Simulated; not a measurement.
# NaS2ReO6, r2SCAN: a self-consistent calculation at fixed positions

Program: an electronic-structure code (development build), plane waves with its own PAW datasets. The cell is a known structure type with other elements put in, at an estimated volume. It was generated, and needn't be a real material.

## Input

Lengths are in Å, energies in eV and positions fractional. Keys for the starting density, mixing and convergence are left out.

```yaml
crystal:
  lattice:
    - [0.0, 3.85017754, 3.85017754]
    - [3.85017754, 0.0, 3.85017754]
    - [3.85017754, 3.85017754, 0.0]
  atoms:
    - { symbol: Na, position: [0.5, 0.5, 0.5] }
    - { symbol: S, position: [0.25, 0.25, 0.25] }
    - { symbol: S, position: [0.75, 0.75, 0.75] }
    - { symbol: Re, position: [0.0, 0.0, 0.0] }
    - { symbol: O, position: [0.776, 0.224, 0.224] }
    - { symbol: O, position: [0.224, 0.776, 0.224] }
    - { symbol: O, position: [0.224, 0.776, 0.776] }
    - { symbol: O, position: [0.776, 0.224, 0.776] }
    - { symbol: O, position: [0.224, 0.224, 0.776] }
    - { symbol: O, position: [0.776, 0.776, 0.224] }
kpoints:
  mp_grid: { grid: [4, 4, 4], shift: [0.0, 0.0, 0.0] }
magnetization:
  spin_polarized: false
scf:
  occupations: { method: fermi_dirac, width: 0.1052 }
  lower_state_search: "off"
hamiltonian:
  pseudopotentials: { kind: paw }
  xc: r2scan
basis:
  ecutwfc: 500
```

## Result

- Free energy: -17575.3664 eV per cell, -1757.5366 eV per atom (its zero depends on the PAW datasets)
- Energy extrapolated to zero smearing: -17575.2338 eV per cell
- Valence electrons: 72
- k-points at the start of the run: 8
- Spin: not polarised

Electrons near each atom are the smooth valence density's integral over a sphere (radii in Å: Na 1.40, S 1.32, Re 1.40, O 0.95). The spheres may overlap, only waves up to 11 Å⁻¹ are summed, and the values aren't ionic charges.

| Atom | Electrons |
|---|---|
| Na 1 | 9.01 |
| S 2 | 4.61 |
| S 3 | 4.61 |
| Re 4 | 17.50 |
| O 5 | 5.78 |
| O 6 | 5.78 |
| O 7 | 5.78 |
| O 8 | 5.78 |
| O 9 | 5.78 |
| O 10 | 5.78 |

Long-wave Fourier components of the smooth valence density, as its integral over the cell times exp(-iG·r), in electrons:

| h k l | d, Å | Re | Im |
|---|---|---|---|
| 0 1 0 | 4.446 | 8.20 | 0.00 |
| 1 0 0 | 4.446 | 8.20 | 0.00 |
| 0 0 1 | 4.446 | 8.20 | 0.00 |
| 1 1 1 | 4.446 | 8.20 | 0.00 |
| 1 1 0 | 3.850 | 21.1 | 0.00 |
| 0 1 1 | 3.850 | 21.1 | 0.00 |
| 1 0 1 | 3.850 | 21.1 | 0.00 |
| 1 -1 0 | 2.723 | 10.2 | 0.00 |
| 0 1 -1 | 2.723 | 10.2 | 0.00 |
| 1 0 -1 | 2.723 | 10.2 | 0.00 |
| 1 2 1 | 2.723 | 10.2 | 0.00 |
| 2 1 1 | 2.723 | 10.2 | 0.00 |
| 1 1 2 | 2.723 | 10.2 | 0.00 |
| 1 -1 1 | 2.322 | -1.06 | 0.00 |

This state isn't known to be the ground state.
